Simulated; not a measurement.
# Ni2Ag2Se2, r2SCAN: a self-consistent calculation at fixed positions

Program: an electronic-structure code (development build), plane waves with its own PAW datasets. The cell is a known structure type with other elements put in, then strained and with its atoms displaced. It was generated, and needn't be a real material.

## Input

Lengths are in Å, energies in eV and positions fractional. Keys for the starting density, mixing and convergence are left out.

```yaml
crystal:
  lattice:
    - [3.957938, -0.028728, -0.056512]
    - [-0.028483, 4.018366, -0.0133]
    - [-0.086868, -0.02062, 6.057754]
  atoms:
    - { symbol: Ni, position: [0.242685, 0.740846, 0.096291] }
    - { symbol: Ni, position: [0.751776, 0.248292, 0.883169] }
    - { symbol: Ag, position: [0.224408, 0.216584, 0.446587] }
    - { symbol: Ag, position: [0.745168, 0.778858, 0.561972] }
    - { symbol: Se, position: [0.241902, 0.258181, 0.86384] }
    - { symbol: Se, position: [0.756431, 0.748333, 0.116395] }
kpoints:
  mp_grid: { grid: [5, 5, 3], shift: [0.0, 0.5, 0.5] }
magnetization:
  spin_polarized: false
scf:
  occupations: { method: fermi_dirac }
  lower_state_search: "off"
hamiltonian:
  pseudopotentials: { kind: paw }
  xc: r2scan
basis:
  ecutwfc: 500
```

## Result

- Free energy: -37851.1306 eV per cell, -6308.5218 eV per atom (its zero depends on the PAW datasets)
- Energy extrapolated to zero smearing: -37851.0658 eV per cell
- Valence electrons: 106
- k-points at the start of the run: 38
- Spin: not polarised

Electrons near each atom are the smooth valence density's integral over a sphere (radii in Å: Ni 1.38, Ag 1.40, Se 1.40). The spheres may overlap, only waves up to 11 Å⁻¹ are summed, and the values aren't ionic charges.

| Atom | Electrons |
|---|---|
| Ni 1 | 18.74 |
| Ni 2 | 18.76 |
| Ag 3 | 18.04 |
| Ag 4 | 18.03 |
| Se 5 | 16.06 |
| Se 6 | 16.02 |

Long-wave Fourier components of the smooth valence density, as its integral over the cell times exp(-iG·r), in electrons:

| h k l | d, Å | Re | Im |
|---|---|---|---|
| 0 0 1 | 6.056 | 14.3 | 3.79 |
| 0 1 0 | 4.018 | 4.33 | 0.08 |
| 1 0 0 | 3.956 | 3.94 | 0.22 |
| 0 1 -1 | 3.359 | -30.9 | 2.14 |
| 1 0 -1 | 3.357 | 10.6 | 0.99 |
| 0 1 1 | 3.337 | 18.8 | 2.55 |
| 1 0 1 | 3.269 | -11.0 | -1.01 |
| 0 0 2 | 3.028 | 24.9 | -0.28 |
| 1 -1 0 | 2.840 | 18.2 | 2.94 |
| 1 1 0 | 2.799 | -17.4 | -0.84 |
| 1 -1 -1 | 2.587 | -24.5 | -1.08 |
| 1 1 -1 | 2.565 | 27.0 | 3.86 |
| 1 -1 1 | 2.556 | -28.8 | -1.01 |
| 1 1 1 | 2.517 | 24.6 | 3.19 |

This state isn't known to be the ground state.
